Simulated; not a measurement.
# Ni2Cr4O8, r2SCAN: a self-consistent calculation at fixed positions

Program: an electronic-structure code (development build), plane waves with its own PAW datasets. The cell is a slab in vacuum. It was generated, and needn't be a real material.

## Input

Lengths are in Å, energies in eV and positions fractional. Keys for the starting density, mixing and convergence are left out.

```yaml
crystal:
  lattice:
    - [5.92279, 0.0, 0.0]
    - [-0.027651, 5.84666, 0.0]
    - [0.0, 0.0, 20.24605068]
  atoms:
    - { symbol: Ni, position: [0.176454, 0.582098, 0.47406566] }
    - { symbol: Ni, position: [0.188514, 0.09822, 0.58016503] }
    - { symbol: Cr, position: [0.417355, 0.061212, 0.42047295] }
    - { symbol: Cr, position: [0.912918, 0.061722, 0.42796345] }
    - { symbol: Cr, position: [0.685776, 0.306938, 0.53791618] }
    - { symbol: Cr, position: [0.68312, 0.834899, 0.52797736] }
    - { symbol: O, position: [0.180282, 0.270308, 0.41983497] }
    - { symbol: O, position: [0.663736, 0.29125, 0.42902647] }
    - { symbol: O, position: [0.452878, 0.590871, 0.53078496] }
    - { symbol: O, position: [0.447615, 0.081328, 0.52607575] }
    - { symbol: O, position: [0.19862, 0.82691, 0.42026495] }
    - { symbol: O, position: [0.652434, 0.853537, 0.42197828] }
    - { symbol: O, position: [0.910403, 0.568889, 0.52086751] }
    - { symbol: O, position: [0.874215, 0.042937, 0.5238864] }
kpoints:
  mp_grid: { grid: [3, 3, 1], shift: [0.5, 0.5, 0.0] }
magnetization:
  spin_polarized: false
scf:
  occupations: { method: gaussian, width: 0.1555 }
  lower_state_search: "off"
hamiltonian:
  pseudopotentials: { kind: paw }
  xc: r2scan
efield:
  axis: 3
  dipole_correction: true
basis:
  ecutwfc: 500
```

## Result

- Free energy: -29758.5365 eV per cell, -2125.6097 eV per atom (its zero depends on the PAW datasets)
- Energy extrapolated to zero smearing: -29758.4298 eV per cell
- Valence electrons: 140
- k-points at the start of the run: 5
- Spin: not polarised

Electrons near each atom are the smooth valence density's integral over a sphere (radii in Å: Ni 1.38, Cr 1.40, O 0.95). The spheres may overlap, only waves up to 11 Å⁻¹ are summed, and the values aren't ionic charges.

| Atom | Electrons |
|---|---|
| Ni 1 | 18.00 |
| Ni 2 | 17.26 |
| Cr 3 | 14.20 |
| Cr 4 | 13.67 |
| Cr 5 | 13.56 |
| Cr 6 | 14.41 |
| O 7 | 5.65 |
| O 8 | 5.58 |
| O 9 | 5.59 |
| O 10 | 5.71 |
| O 11 | 5.67 |
| O 12 | 5.66 |
| O 13 | 5.63 |
| O 14 | 5.88 |

Long-wave Fourier components of the smooth valence density, as the integral over the cell of the density times exp(-iG·r), in electrons:

| h k l | d, Å | Re | Im |
|---|---|---|---|
| 0 0 1 | 20.246 | -130 | -8.66 |
| 0 0 2 | 10.123 | 101 | 13.9 |
| 0 0 3 | 6.749 | -62.8 | -13.5 |
| 1 0 0 | 5.923 | -0.45 | -4.86 |
| 0 1 0 | 5.847 | 27.6 | -11.8 |
| 1 0 1 | 5.684 | -0.19 | 3.30 |
| 1 0 -1 | 5.684 | 1.35 | 2.55 |
| 0 1 1 | 5.617 | -21.2 | 6.27 |
| 0 1 -1 | 5.617 | -24.8 | 12.5 |
| 1 0 2 | 5.112 | 1.57 | 2.34 |
| 1 0 -2 | 5.112 | -3.43 | 1.97 |
| 0 1 2 | 5.063 | 7.46 | 1.93 |
| 0 1 -2 | 5.063 | 14.1 | -8.06 |
| 0 0 4 | 5.061 | 23.6 | 7.41 |

This state isn't known to be the ground state. Spin polarisation was switched off, and a magnetic state may lie much lower.
